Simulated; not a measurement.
# S4Sr4O2, PBE: a self-consistent calculation at fixed positions

Program: an electronic-structure code (development build), plane waves with its own PAW datasets. The cell is a known structure type with other elements put in, at an estimated volume. It was generated, and needn't be a real material.

## Input

Lengths are in Å, energies in eV and positions fractional. Keys for the starting density, mixing and convergence are left out.

```yaml
crystal:
  lattice:
    - [0.0, 0.0, 5.763791]
    - [6.598343, 0.0, 0.0]
    - [3.299171, 5.766195, -2.881896]
  atoms:
    - { symbol: S, position: [0.84922, 0.29914, 0.69844] }
    - { symbol: S, position: [0.15078, 0.70086, 0.30156] }
    - { symbol: S, position: [0.65078, 0.99758, 0.30156] }
    - { symbol: S, position: [0.34922, 0.00242, 0.69844] }
    - { symbol: Sr, position: [0.59013, 0.58214, 0.18026] }
    - { symbol: Sr, position: [0.40987, 0.41786, 0.81974] }
    - { symbol: Sr, position: [0.90987, 0.7624, 0.81974] }
    - { symbol: Sr, position: [0.09013, 0.2376, 0.18026] }
    - { symbol: O, position: [0.25, 0.5, 0.0] }
    - { symbol: O, position: [0.75, 0.5, 0.0] }
kpoints:
  mp_grid: { grid: [4, 3, 3], shift: [0.0, 0.0, 0.5] }
magnetization:
  spin_polarized: false
scf:
  occupations: { method: fermi_dirac }
  lower_state_search: "off"
hamiltonian:
  pseudopotentials: { kind: paw }
  xc: pbe
basis:
  ecutwfc: 420
```

## Result

- Free energy: -18927.0907 eV per cell, -1892.7091 eV per atom (its zero depends on the PAW datasets)
- Energy extrapolated to zero smearing: -18926.8892 eV per cell
- Valence electrons: 76
- k-points at the start of the run: 14
- Spin: not polarised

Electrons near each atom are the smooth valence density's integral over a sphere (radii in Å: S 1.32, Sr 1.40, O 0.95). The spheres may overlap, only waves up to 11 Å⁻¹ are summed, and the values aren't ionic charges.

| Atom | Electrons |
|---|---|
| S 1 | 5.09 |
| S 2 | 5.09 |
| S 3 | 5.09 |
| S 4 | 5.09 |
| Sr 5 | 8.43 |
| Sr 6 | 8.43 |
| Sr 7 | 8.43 |
| Sr 8 | 8.43 |
| O 9 | 5.87 |
| O 10 | 5.87 |

Long-wave Fourier components of the smooth valence density, as its integral over the cell times exp(-iG·r), in electrons:

| h k l | d, Å | Re | Im |
|---|---|---|---|
| 0 0 1 | 5.766 | 18.4 | 0.00 |
| 0 1 0 | 5.727 | -16.8 | 0.00 |
| 0 1 1 | 5.727 | -16.8 | 0.00 |
| 1 1 -1 | 3.468 | 7.66 | 0.00 |
| 1 -1 -2 | 3.468 | -7.66 | 0.00 |
| 1 1 1 | 3.468 | -7.66 | 0.00 |
| 1 -1 0 | 3.468 | 7.66 | 0.00 |
| 0 1 2 | 3.322 | -15.6 | 0.00 |
| 0 1 -1 | 3.322 | -15.6 | 0.00 |
| 0 2 1 | 3.299 | -5.58 | 0.00 |
| 0 0 2 | 2.883 | -9.92 | 0.00 |
| 2 0 -1 | 2.882 | 18.9 | 0.00 |
| 0 2 0 | 2.864 | 5.71 | 0.00 |
| 0 2 2 | 2.864 | 5.71 | 0.00 |

This state isn't known to be the ground state.
